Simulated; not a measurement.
# Os4Lu2, revPBE: a self-consistent calculation at fixed positions

Program: an electronic-structure code (development build), plane waves with its own PAW datasets. The cell is a known structure type with other elements put in, at an estimated volume. It was generated, and needn't be a real material.

## Input

Lengths are in Å, energies in eV and positions fractional. Keys for the starting density, mixing and convergence are left out.

```yaml
crystal:
  lattice:
    - [0.0, 3.72347978, 3.72347978]
    - [3.72347978, 0.0, 3.72347978]
    - [3.72347978, 3.72347978, 0.0]
  atoms:
    - { symbol: Os, position: [0.625, 0.625, 0.625] }
    - { symbol: Os, position: [0.125, 0.625, 0.625] }
    - { symbol: Os, position: [0.625, 0.625, 0.125] }
    - { symbol: Os, position: [0.625, 0.125, 0.625] }
    - { symbol: Lu, position: [0.0, 0.0, 0.0] }
    - { symbol: Lu, position: [0.25, 0.25, 0.25] }
kpoints:
  mp_grid: { grid: [4, 4, 4], shift: [0.0, 0.0, 0.0] }
magnetization:
  spin_polarized: false
scf:
  occupations: { method: fermi_dirac, width: 0.0182 }
  lower_state_search: "off"
hamiltonian:
  pseudopotentials: { kind: paw }
  xc: revpbe
basis:
  ecutwfc: 420
```

## Result

- Free energy: -75059.5923 eV per cell, -12509.9321 eV per atom (its zero depends on the PAW datasets)
- Energy extrapolated to zero smearing: -75059.5862 eV per cell
- Valence electrons: 114
- k-points at the start of the run: 8
- Spin: not polarised

Electrons near each atom are the smooth valence density's integral over a sphere (radii in Å: Os 1.40, Lu 1.40). The spheres may overlap, only waves up to 11 Å⁻¹ are summed, and the values aren't ionic charges.

| Atom | Electrons |
|---|---|
| Os 1 | 15.10 |
| Os 2 | 15.10 |
| Os 3 | 15.10 |
| Os 4 | 15.10 |
| Lu 5 | 23.04 |
| Lu 6 | 23.04 |

Long-wave Fourier components of the smooth valence density, as the integral over the cell of the density times exp(-iG·r), in electrons:

| h k l | d, Å | Re | Im |
|---|---|---|---|
| 0 1 0 | 4.300 | 3.43 | -3.43 |
| 1 0 0 | 4.300 | 3.43 | -3.43 |
| 1 1 1 | 4.300 | 3.43 | 3.43 |
| 0 0 1 | 4.300 | 3.43 | -3.43 |
| 1 2 1 | 2.633 | 31.5 | 0.00 |
| 1 -1 0 | 2.633 | 31.5 | 0.00 |
| 2 1 1 | 2.633 | 31.5 | 0.00 |
| 0 1 -1 | 2.633 | 31.5 | 0.00 |
| 1 0 -1 | 2.633 | 31.5 | 0.00 |
| 1 1 2 | 2.633 | 31.5 | 0.00 |
| 1 2 0 | 2.245 | 22.8 | 22.8 |
| 2 1 0 | 2.245 | 22.8 | 22.8 |
| 0 2 1 | 2.245 | 22.8 | 22.8 |
| 1 1 -1 | 2.245 | 22.8 | -22.8 |

This state isn't known to be the ground state.
